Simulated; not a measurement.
# AuNa, r2SCAN: a self-consistent calculation at fixed positions

Program: an electronic-structure code (development build), plane waves with its own PAW datasets. The cell is a known structure type with other elements put in, at an estimated volume. It was generated, and needn't be a real material.

## Input

Lengths are in Å, energies in eV and positions fractional. Keys for the starting density, mixing and convergence are left out.

```yaml
crystal:
  lattice:
    - [0.0, 2.706292, 2.706292]
    - [2.706292, 0.0, 2.706292]
    - [2.706292, 2.706292, 0.0]
  atoms:
    - { symbol: Au, position: [0.0, 0.0, 0.0] }
    - { symbol: Na, position: [0.5, 0.5, 0.5] }
kpoints:
  mp_grid: { grid: [6, 6, 6], shift: [0.0, 0.0, 0.0] }
magnetization:
  spin_polarized: false
scf:
  occupations: { method: fermi_dirac }
  lower_state_search: "off"
hamiltonian:
  pseudopotentials: { kind: paw }
  xc: r2scan
basis:
  ecutwfc: 500
```

## Result

- Free energy: -14652.0725 eV per cell, -7326.0363 eV per atom (its zero depends on the PAW datasets)
- Energy extrapolated to zero smearing: -14652.0715 eV per cell
- Valence electrons: 28
- k-points at the start of the run: 16
- Spin: not polarised

Electrons near each atom are the smooth valence density's integral over a sphere (radii in Å: Au 1.40, Na 1.40). The spheres may overlap, only waves up to 11 Å⁻¹ are summed, and the values aren't ionic charges.

| Atom | Electrons |
|---|---|
| Au 1 | 17.91 |
| Na 2 | 8.60 |

Long-wave Fourier components of the smooth valence density, as its integral over the cell times exp(-iG·r), in electrons:

| h k l | d, Å | Re | Im |
|---|---|---|---|
| 0 0 1 | 3.125 | 5.46 | 0.00 |
| 0 1 0 | 3.125 | 5.46 | 0.00 |
| 1 0 0 | 3.125 | 5.46 | 0.00 |
| 1 1 1 | 3.125 | 5.46 | 0.00 |
| 0 1 1 | 2.706 | 17.0 | 0.00 |
| 1 0 1 | 2.706 | 17.0 | 0.00 |
| 1 1 0 | 2.706 | 17.0 | 0.00 |
| 0 1 -1 | 1.914 | 11.7 | 0.00 |
| 1 0 -1 | 1.914 | 11.7 | 0.00 |
| 1 1 2 | 1.914 | 11.7 | 0.00 |
| 1 -1 0 | 1.914 | 11.7 | 0.00 |
| 1 2 1 | 1.914 | 11.7 | 0.00 |
| 2 1 1 | 1.914 | 11.7 | 0.00 |
| 0 1 2 | 1.632 | 0.24 | 0.00 |

This state isn't known to be the ground state.
